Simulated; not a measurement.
# Br2O2Sc2, LDA: a self-consistent calculation at fixed positions

Program: an electronic-structure code (development build), plane waves with its own PAW datasets. The cell is strained, with displaced atoms. It was generated, and needn't be a real material.

## Input

Lengths are in Å, energies in eV and positions fractional. Keys for the starting density, mixing and convergence are left out.

```yaml
crystal:
  lattice:
    - [3.530507, -0.08459, 0.019813]
    - [-0.09421, 4.0008, -0.025505]
    - [0.048549, -0.056114, 9.05553]
  atoms:
    - { symbol: Br, position: [0.269679, 0.29446, 0.155222] }
    - { symbol: Br, position: [0.711381, 0.743307, 0.824233] }
    - { symbol: O, position: [0.81132, 0.782702, 0.463765] }
    - { symbol: O, position: [0.292226, 0.256516, 0.535835] }
    - { symbol: Sc, position: [0.745486, 0.264309, 0.402641] }
    - { symbol: Sc, position: [0.251096, 0.73921, 0.583363] }
kpoints:
  mp_grid: { grid: [5, 5, 2], shift: [0.5, 0.5, 0.0] }
magnetization:
  spin_polarized: false
scf:
  occupations: { method: fermi_dirac }
  lower_state_search: "off"
hamiltonian:
  pseudopotentials: { kind: paw }
  xc: lda
basis:
  ecutwfc: 420
```

## Result

- Free energy: -10687.3168 eV per cell, -1781.2195 eV per atom (its zero depends on the PAW datasets)
- Energy extrapolated to zero smearing: -10687.3167 eV per cell
- Valence electrons: 48
- k-points at the start of the run: 26
- Spin: not polarised

Electrons near each atom are the smooth valence density's integral over a sphere (radii in Å: Br 1.40, O 0.95, Sc 1.40). The spheres may overlap, only waves up to 11 Å⁻¹ are summed, and the values aren't ionic charges.

| Atom | Electrons |
|---|---|
| Br 1 | 6.00 |
| Br 2 | 6.03 |
| O 3 | 5.76 |
| O 4 | 5.74 |
| Sc 5 | 9.90 |
| Sc 6 | 10.14 |

Long-wave Fourier components of the smooth valence density, as the integral over the cell of the density times exp(-iG·r), in electrons:

| h k l | d, Å | Re | Im |
|---|---|---|---|
| 0 0 1 | 9.055 | -21.8 | -0.31 |
| 0 0 2 | 4.527 | 11.7 | -0.01 |
| 0 1 0 | 3.997 | -1.72 | 0.09 |
| 0 1 -1 | 3.673 | 11.6 | -1.21 |
| 0 1 1 | 3.640 | -12.5 | -0.01 |
| 1 0 0 | 3.527 | -1.05 | -0.28 |
| 1 0 1 | 3.299 | 2.61 | -0.89 |
| 1 0 -1 | 3.275 | -4.43 | 1.13 |
| 0 0 3 | 3.018 | -11.2 | -0.92 |
| 0 1 -2 | 3.015 | -2.07 | -0.69 |
| 0 1 2 | 2.978 | 3.40 | 1.19 |
| 1 0 2 | 2.797 | -17.5 | -0.67 |
| 1 0 -2 | 2.768 | 19.0 | -2.52 |
| 1 -1 0 | 2.709 | 1.35 | -1.15 |

This state isn't known to be the ground state.
